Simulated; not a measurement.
# Rh2MnSn, PBE with spin-orbit coupling: a self-consistent calculation at fixed positions

Program: an electronic-structure code (development build), plane waves with its own PAW datasets. The cell is strained, with displaced atoms. It was generated, and needn't be a real material.

## Input

Lengths are in Å, energies in eV and positions fractional. Keys for the starting density, mixing and convergence are left out.

```yaml
crystal:
  lattice:
    - [-0.155707, 3.303029, 3.064855]
    - [3.208697, -0.001887, 2.911035]
    - [3.316665, 3.257176, -0.109855]
  atoms:
    - { symbol: Rh, position: [0.247473, 0.209059, 0.229619], spin: 1, spin_axis: [0.71328, 0.70048, -0.02363] }
    - { symbol: Rh, position: [0.739051, 0.755725, 0.740924], spin: 1, spin_axis: [0.71328, 0.70048, -0.02363] }
    - { symbol: Mn, position: [0.034829, 0.030476, 0.969557], spin: 4.5, spin_axis: [0.71328, 0.70048, -0.02363] }
    - { symbol: Sn, position: [0.396488, 0.589859, 0.495016] }
kpoints:
  mp_grid: { grid: [5, 5, 5], shift: [0.5, 0.5, 0.5] }
magnetization:
  noncollinear: true
  spin_orbit: true
scf:
  occupations: { method: fermi_dirac, width: 0.0322 }
hamiltonian:
  pseudopotentials: { kind: paw_fr }
  xc: pbe
basis:
  ecutwfc: 420
```

## Result

- Free energy: -22734.3028 eV per cell, -5683.5757 eV per atom (its zero depends on the PAW datasets)
- Energy extrapolated to zero smearing: -22734.2989 eV per cell
- Valence electrons: 63
- k-points at the start of the run: 125
- Spin: spinor wavefunctions
- Total spin moment of the cell: about (-2.6, 3.6, -1.0) μB

Electrons near each atom are the smooth valence density's integral over a sphere (radii in Å: Rh 1.40, Mn 1.40, Sn 1.40). The spheres may overlap, only waves up to 11 Å⁻¹ are summed, and the values aren't ionic charges. The spin moments are the program's own, under a smooth weight round each atom that overlaps its neighbours', so an atom can show some of a neighbour's spin and they needn't add up to the total.

| Atom | Electrons | Spin moment (x, y, z), μB |
|---|---|---|
| Rh 1 | 16.50 | -0.18, 0.26, -0.07 |
| Rh 2 | 16.24 | -0.19, 0.27, -0.08 |
| Mn 3 | 14.32 | -1.98, 2.82, -0.76 |
| Sn 4 | 12.68 | 0.00, 0.00, 0.00 |

Long-wave Fourier components of the smooth valence density, as its integral over the cell times exp(-iG·r), in electrons:

| h k l | d, Å | Re | Im |
|---|---|---|---|
| 1 0 0 | 3.848 | 3.04 | -8.50 |
| 0 0 1 | 3.777 | 2.69 | 1.99 |
| 1 1 1 | 3.605 | -1.88 | -4.52 |
| 0 1 0 | 3.603 | 6.92 | 3.21 |
| 0 1 1 | 3.332 | -3.80 | -9.23 |
| 1 0 1 | 3.281 | -5.15 | 2.15 |
| 1 1 0 | 3.035 | -3.50 | -6.82 |
| 1 -1 0 | 2.353 | 27.3 | 4.53 |
| 1 0 -1 | 2.342 | 29.7 | -0.65 |
| 1 1 2 | 2.322 | 30.0 | 6.04 |
| 2 1 1 | 2.243 | 26.8 | 5.05 |
| 0 1 -1 | 2.213 | 27.9 | -6.10 |
| 1 2 1 | 2.157 | 25.8 | -0.72 |
| 1 -1 -1 | 2.048 | 8.39 | -7.13 |

This state isn't known to be the ground state.
